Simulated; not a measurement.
# PdO2H2, BLYP: a self-consistent calculation at fixed positions

Program: an electronic-structure code (development build), plane waves with its own PAW datasets. The cell is a known structure type with other elements put in, at an estimated volume. It was generated, and needn't be a real material.

## Input

Lengths are in Å, energies in eV and positions fractional. Keys for the starting density, mixing and convergence are left out.

```yaml
crystal:
  lattice:
    - [3.18507523, 0.0, 0.0]
    - [-1.59253811, 2.75835807, 0.0]
    - [0.0, 0.0, 4.69184395]
  atoms:
    - { symbol: Pd, position: [0.0, 0.0, 0.0] }
    - { symbol: O, position: [0.3333, 0.6667, 0.2153] }
    - { symbol: O, position: [0.6667, 0.3333, 0.7847] }
    - { symbol: H, position: [0.3333, 0.6667, 0.4537] }
    - { symbol: H, position: [0.6667, 0.3333, 0.5463] }
kpoints:
  mp_grid: { grid: [6, 6, 4], shift: [0.0, 0.0, 0.5] }
magnetization:
  spin_polarized: false
scf:
  occupations: { method: gaussian, width: 0.0222 }
  lower_state_search: "off"
hamiltonian:
  pseudopotentials: { kind: paw }
  xc: blyp
basis:
  ecutwfc: 420
```

## Result

- Free energy: -8154.1630 eV per cell, -1630.8326 eV per atom (its zero depends on the PAW datasets)
- Energy extrapolated to zero smearing: -8154.1623 eV per cell
- Valence electrons: 32
- k-points at the start of the run: 42
- Spin: not polarised

Electrons near each atom are the smooth valence density's integral over a sphere (radii in Å: Pd 1.40, O 0.95, H 0.66). The spheres may overlap, only waves up to 11 Å⁻¹ are summed, and the values aren't ionic charges.

| Atom | Electrons |
|---|---|
| Pd 1 | 17.58 |
| O 2 | 5.74 |
| O 3 | 5.74 |
| H 4 | 0.76 |
| H 5 | 0.76 |

Long-wave Fourier components of the smooth valence density, as its integral over the cell times exp(-iG·r), in electrons:

| h k l | d, Å | Re | Im |
|---|---|---|---|
| 0 0 1 | 4.692 | 15.7 | 0.00 |
| 0 1 0 | 2.758 | 6.21 | 0.00 |
| 1 0 0 | 2.758 | 6.21 | 0.00 |
| 1 -1 0 | 2.758 | 6.20 | 0.00 |
| 0 1 1 | 2.378 | 15.4 | 0.00 |
| 0 1 -1 | 2.378 | 2.52 | 0.00 |
| 1 0 1 | 2.378 | 2.52 | 0.00 |
| 1 0 -1 | 2.378 | 15.4 | 0.00 |
| 1 -1 1 | 2.378 | 15.4 | 0.00 |
| 1 -1 -1 | 2.378 | 2.52 | 0.00 |
| 0 0 2 | 2.346 | 3.17 | 0.00 |
| 0 1 2 | 1.787 | 9.79 | 0.00 |
| 0 1 -2 | 1.787 | 6.71 | 0.00 |
| 1 0 2 | 1.787 | 6.71 | 0.00 |

This state isn't known to be the ground state.
